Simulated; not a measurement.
# N4Mn16H, a composed functional: a self-consistent calculation at fixed positions

Program: an electronic-structure code (development build), plane waves with its own PAW datasets. The cell is a crystal's, with a point defect. It was generated, and needn't be a real material.

## Input

Lengths are in Å, energies in eV and positions fractional. Keys for the starting density, mixing and convergence are left out.

```yaml
crystal:
  lattice:
    - [7.777868, 0.051637, 0.019122]
    - [0.051637, 7.682417, 0.010489]
    - [0.009561, 0.005244, 3.981345]
  atoms:
    - { symbol: "N", position: [0.995938, 0.99569, 0.022175] }
    - { symbol: "N", position: [0.020029, 0.48513, 0.008365] }
    - { symbol: "N", position: [0.493134, 0.010584, 0.005031] }
    - { symbol: "N", position: [0.491112, 0.505101, 0.986584] }
    - { symbol: Mn, position: [0.250405, 0.248601, 0.490531] }
    - { symbol: Mn, position: [0.24681, 0.755778, 0.493837] }
    - { symbol: Mn, position: [0.75084, 0.246683, 0.513309] }
    - { symbol: Mn, position: [0.743903, 0.74572, 0.490253] }
    - { symbol: Mn, position: [0.985957, 0.261389, 0.509626] }
    - { symbol: Mn, position: [0.997133, 0.741764, 0.505559] }
    - { symbol: Mn, position: [0.492707, 0.244748, 0.487182] }
    - { symbol: Mn, position: [0.49242, 0.748252, 0.50259] }
    - { symbol: Mn, position: [0.245559, 0.000172, 0.527708] }
    - { symbol: Mn, position: [0.25113, 0.494153, 0.484804] }
    - { symbol: Mn, position: [0.751909, 0.999194, 0.514202] }
    - { symbol: Mn, position: [0.756553, 0.490665, 0.492966] }
    - { symbol: Mn, position: [0.244002, 0.257498, 0.989602] }
    - { symbol: Mn, position: [0.259097, 0.754039, 0.007201] }
    - { symbol: Mn, position: [0.759034, 0.254872, 0.987626] }
    - { symbol: Mn, position: [0.752921, 0.747826, 0.015413] }
    - { symbol: H, position: [0.496359, 0.999227, 0.549685] }
kpoints:
  mp_grid: { grid: [3, 3, 5], shift: [0.0, 0.0, 0.0] }
magnetization:
  spin_polarized: false
scf:
  occupations: { method: fermi_dirac }
  lower_state_search: "off"
hamiltonian:
  pseudopotentials: { kind: paw }
  xc: { exchange: r2scan, correlation: pbe }
total_charge: 1
basis:
  ecutwfc: 500
```

## Result

- Free energy: -63969.5194 eV per cell, -3046.1676 eV per atom (its zero depends on the PAW datasets)
- Energy extrapolated to zero smearing: -63969.0143 eV per cell
- Valence electrons: 260
- k-points at the start of the run: 23
- Spin: not polarised

Electrons near each atom are the smooth valence density's integral over a sphere (radii in Å: N 1.02, Mn 1.40, H 0.66). The spheres may overlap, only waves up to 11 Å⁻¹ are summed, and the values aren't ionic charges.

| Atom | Electrons |
|---|---|
| N 1 | 4.29 |
| N 2 | 4.33 |
| N 3 | 4.32 |
| N 4 | 4.30 |
| Mn 5 | 18.18 |
| Mn 6 | 18.13 |
| Mn 7 | 18.69 |
| Mn 8 | 17.91 |
| Mn 9 | 15.72 |
| Mn 10 | 15.38 |
| Mn 11 | 15.57 |
| Mn 12 | 15.61 |
| Mn 13 | 15.83 |
| Mn 14 | 15.55 |
| Mn 15 | 15.63 |
| Mn 16 | 15.73 |
| Mn 17 | 15.24 |
| Mn 18 | 15.24 |
| Mn 19 | 15.35 |
| Mn 20 | 15.29 |
| H 21 | 0.62 |

Long-wave Fourier components of the smooth valence density, as its integral over the cell times exp(-iG·r), in electrons:

| h k l | d, Å | Re | Im |
|---|---|---|---|
| 1 0 0 | 7.777 | 0.64 | -0.78 |
| 0 1 0 | 7.682 | -0.84 | -1.72 |
| 1 1 0 | 5.502 | -1.58 | -2.52 |
| 1 -1 0 | 5.429 | -3.74 | 1.78 |
| 0 0 1 | 3.981 | -80.8 | 0.62 |
| 2 0 0 | 3.889 | -79.1 | 6.60 |
| 0 2 0 | 3.841 | -78.4 | 3.59 |
| 1 0 1 | 3.551 | -0.05 | -0.17 |
| 0 1 1 | 3.539 | 3.19 | 4.47 |
| 1 0 -1 | 3.537 | 1.26 | -1.92 |
| 0 1 -1 | 3.531 | -4.38 | -3.28 |
| 2 1 0 | 3.488 | 1.69 | 0.37 |
| 1 2 0 | 3.462 | 2.02 | 2.17 |
| 2 -1 0 | 3.451 | -1.81 | -1.41 |

This state isn't known to be the ground state.
